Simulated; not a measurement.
# As6Ta8, r2SCAN: a self-consistent calculation at fixed positions

Program: an electronic-structure code (development build), plane waves with its own PAW datasets. The cell is a known structure type with other elements put in, at an estimated volume. It was generated, and needn't be a real material.

## Input

Lengths are in Å, energies in eV and positions fractional. Keys for the starting density, mixing and convergence are left out.

```yaml
crystal:
  lattice:
    - [0.0, 3.491609, 0.0]
    - [7.06241, -1.745805, 0.0]
    - [1.734392, 0.0, -9.33881]
  atoms:
    - { symbol: As, position: [0.06945, 0.1389, 0.73377] }
    - { symbol: As, position: [0.93055, 0.8611, 0.26623] }
    - { symbol: Ta, position: [0.0, 0.0, 0.0] }
    - { symbol: As, position: [0.82122, 0.64244, 0.65173] }
    - { symbol: As, position: [0.17878, 0.35756, 0.34827] }
    - { symbol: Ta, position: [0.0, 0.0, 0.5] }
    - { symbol: Ta, position: [0.4382, 0.8764, 0.72691] }
    - { symbol: Ta, position: [0.5618, 0.1236, 0.27309] }
    - { symbol: Ta, position: [0.22512, 0.45024, 0.82253] }
    - { symbol: Ta, position: [0.77488, 0.54976, 0.17747] }
    - { symbol: As, position: [0.35916, 0.71832, 0.98957] }
    - { symbol: As, position: [0.64084, 0.28168, 0.01043] }
    - { symbol: Ta, position: [0.65796, 0.31592, 0.5556] }
    - { symbol: Ta, position: [0.34204, 0.68408, 0.4444] }
kpoints:
  mp_grid: { grid: [5, 3, 2], shift: [0.5, 0.5, 0.0] }
magnetization:
  spin_polarized: false
scf:
  occupations: { method: fermi_dirac }
  lower_state_search: "off"
hamiltonian:
  pseudopotentials: { kind: paw }
  xc: r2scan
basis:
  ecutwfc: 500
```

## Result

- Free energy: -108748.0140 eV per cell, -7767.7153 eV per atom (its zero depends on the PAW datasets)
- Energy extrapolated to zero smearing: -108747.9123 eV per cell
- Valence electrons: 194
- k-points at the start of the run: 16
- Spin: not polarised

Electrons near each atom are the smooth valence density's integral over a sphere (radii in Å: As 1.40, Ta 1.40). The spheres may overlap, only waves up to 11 Å⁻¹ are summed, and the values aren't ionic charges.

| Atom | Electrons |
|---|---|
| As 1 | 14.90 |
| As 2 | 14.90 |
| Ta 3 | 11.30 |
| As 4 | 14.85 |
| As 5 | 14.85 |
| Ta 6 | 11.68 |
| Ta 7 | 11.57 |
| Ta 8 | 11.57 |
| Ta 9 | 11.36 |
| Ta 10 | 11.36 |
| As 11 | 14.58 |
| As 12 | 14.58 |
| Ta 13 | 11.40 |
| Ta 14 | 11.40 |

Long-wave Fourier components of the smooth valence density, as its integral over the cell times exp(-iG·r), in electrons:

| h k l | d, Å | Re | Im |
|---|---|---|---|
| 0 0 1 | 9.339 | -6.40 | 0.00 |
| 0 1 0 | 6.944 | 3.27 | 0.00 |
| 0 1 1 | 6.134 | -1.12 | 0.00 |
| 0 1 -1 | 5.141 | 0.06 | 0.00 |
| 0 0 2 | 4.669 | -4.14 | 0.00 |
| 0 1 2 | 4.251 | 4.10 | 0.00 |
| 0 1 -2 | 3.584 | -12.2 | 0.00 |
| 0 2 0 | 3.472 | -11.2 | 0.00 |
| 0 2 1 | 3.468 | 10.3 | 0.00 |
| 1 0 0 | 3.386 | 10.4 | 0.00 |
| 1 -1 0 | 3.386 | 10.4 | 0.00 |
| 1 0 1 | 3.230 | -1.93 | 0.00 |
| 1 -1 -1 | 3.230 | -1.92 | 0.00 |
| 1 0 -1 | 3.139 | -18.3 | 0.00 |

This state isn't known to be the ground state.
